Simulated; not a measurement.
# Lu2Au4, a composed functional: a self-consistent calculation at fixed positions

Program: an electronic-structure code (development build), plane waves with its own PAW datasets. The cell is a known structure type with other elements put in, then strained and with its atoms displaced. It was generated, and needn't be a real material.

## Input

Lengths are in Å, energies in eV and positions fractional. Keys for the starting density, mixing and convergence are left out.

```yaml
crystal:
  lattice:
    - [-0.04205, 3.807499, 3.874091]
    - [3.847266, -0.041377, 3.873418]
    - [3.841659, 3.801219, -0.035769]
  atoms:
    - { symbol: Lu, position: [0.012966, 0.982114, 0.989882] }
    - { symbol: Lu, position: [0.26229, 0.244453, 0.248763] }
    - { symbol: Au, position: [0.612159, 0.637964, 0.642829] }
    - { symbol: Au, position: [0.118068, 0.625787, 0.622585] }
    - { symbol: Au, position: [0.634334, 0.616728, 0.131815] }
    - { symbol: Au, position: [0.633457, 0.120218, 0.618203] }
kpoints:
  mp_grid: { grid: [4, 4, 4], shift: [0.5, 0.5, 0.5] }
magnetization:
  spin_polarized: false
scf:
  occupations: { method: fermi_dirac }
  lower_state_search: "off"
hamiltonian:
  pseudopotentials: { kind: paw }
  xc:
    exchange: { pbe: { weight: 1.0, kappa: 0.808, mu: 0.2791 } }
    correlation: pbe
basis:
  ecutwfc: 420
```

## Result

- Free energy: -82597.1317 eV per cell, -13766.1886 eV per atom (its zero depends on the PAW datasets)
- Energy extrapolated to zero smearing: -82597.0658 eV per cell
- Valence electrons: 126
- k-points at the start of the run: 32
- Spin: not polarised

Electrons near each atom are the smooth valence density's integral over a sphere (radii in Å: Lu 1.40, Au 1.40). The spheres may overlap, only waves up to 11 Å⁻¹ are summed, and the values aren't ionic charges.

| Atom | Electrons |
|---|---|
| Lu 1 | 22.84 |
| Lu 2 | 22.83 |
| Au 3 | 18.09 |
| Au 4 | 18.07 |
| Au 5 | 18.07 |
| Au 6 | 18.07 |

Long-wave Fourier components of the smooth valence density, as its integral over the cell times exp(-iG·r), in electrons:

| h k l | d, Å | Re | Im |
|---|---|---|---|
| 1 0 0 | 4.476 | -1.65 | -0.04 |
| 0 1 0 | 4.476 | 0.47 | 3.81 |
| 0 0 1 | 4.466 | -0.54 | 2.19 |
| 1 1 1 | 4.412 | 1.19 | -0.40 |
| 1 1 0 | 3.891 | -0.30 | 1.43 |
| 0 1 1 | 3.865 | -4.00 | 2.82 |
| 1 0 1 | 3.825 | 0.08 | 0.92 |
| 1 0 -1 | 2.755 | 31.9 | -2.81 |
| 0 1 -1 | 2.740 | 32.3 | 0.46 |
| 1 -1 0 | 2.736 | 31.7 | -4.00 |
| 1 2 1 | 2.729 | 32.1 | 5.41 |
| 2 1 1 | 2.715 | 32.0 | -3.82 |
| 1 1 2 | 2.702 | 32.1 | 6.84 |
| 1 1 -1 | 2.351 | 25.8 | -28.4 |

This state isn't known to be the ground state.
